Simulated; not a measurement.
# Gd2S4Rb2, r2SCAN: a self-consistent calculation at fixed positions

Program: an electronic-structure code (development build), plane waves with its own PAW datasets. The cell is strained, with displaced atoms. It was generated, and needn't be a real material.

## Input

Lengths are in Å, energies in eV and positions fractional. Keys for the starting density, mixing and convergence are left out.

```yaml
crystal:
  lattice:
    - [6.042918, 3.500275, 0.067314]
    - [-2.024484, 3.517904, 0.049973]
    - [2.03041, 1.283223, 7.660578]
  atoms:
    - { symbol: Gd, position: [0.040971, 0.506819, 0.491669] }
    - { symbol: Gd, position: [0.477214, 0.008286, 0.532574] }
    - { symbol: S, position: [0.271829, 0.542626, 0.705199] }
    - { symbol: S, position: [0.735252, 0.95941, 0.676362] }
    - { symbol: S, position: [0.247704, 0.060871, 0.370064] }
    - { symbol: S, position: [0.74054, 0.589382, 0.262241] }
    - { symbol: Rb, position: [0.948173, 0.969237, 0.005974] }
    - { symbol: Rb, position: [0.553155, 0.483415, 0.982733] }
kpoints:
  mp_grid: { grid: [3, 5, 3], shift: [0.0, 0.5, 0.0] }
magnetization:
  spin_polarized: false
scf:
  occupations: { method: fermi_dirac }
  lower_state_search: standard
hamiltonian:
  pseudopotentials: { kind: paw }
  xc: r2scan
basis:
  ecutwfc: 500
```

## Result

- Free energy: -28867.8822 eV per cell, -3608.4853 eV per atom (its zero depends on the PAW datasets)
- Energy extrapolated to zero smearing: -28867.7270 eV per cell
- Valence electrons: 78
- k-points at the start of the run: 23
- Spin: not polarised

Electrons near each atom are the smooth valence density's integral over a sphere (radii in Å: Gd 1.40, S 1.32, Rb 1.40). The spheres may overlap, only waves up to 11 Å⁻¹ are summed, and the values aren't ionic charges.

| Atom | Electrons |
|---|---|
| Gd 1 | 15.92 |
| Gd 2 | 16.07 |
| S 3 | 5.49 |
| S 4 | 5.46 |
| S 5 | 5.69 |
| S 6 | 5.35 |
| Rb 7 | 7.57 |
| Rb 8 | 7.51 |

Long-wave Fourier components of the smooth valence density, as its integral over the cell times exp(-iG·r), in electrons:

| h k l | d, Å | Re | Im |
|---|---|---|---|
| 0 0 1 | 7.635 | -24.7 | 3.67 |
| 1 0 0 | 6.644 | -1.79 | -1.27 |
| 1 0 1 | 6.013 | 2.38 | 7.18 |
| 1 0 -1 | 4.387 | -1.15 | 16.0 |
| 0 1 0 | 4.058 | 0.25 | 3.09 |
| 1 0 2 | 3.864 | 5.39 | 1.25 |
| 0 0 2 | 3.818 | 24.9 | -3.57 |
| 0 1 1 | 3.620 | -3.01 | 3.41 |
| 0 1 -1 | 3.548 | -1.83 | -2.11 |
| 1 -1 0 | 3.470 | -10.1 | -0.38 |
| 2 0 1 | 3.461 | -9.60 | 4.33 |
| 1 1 0 | 3.456 | -16.4 | 3.86 |
| 1 1 1 | 3.387 | 22.0 | 0.30 |
| 1 -1 1 | 3.341 | 20.1 | -5.84 |

This state isn't known to be the ground state.
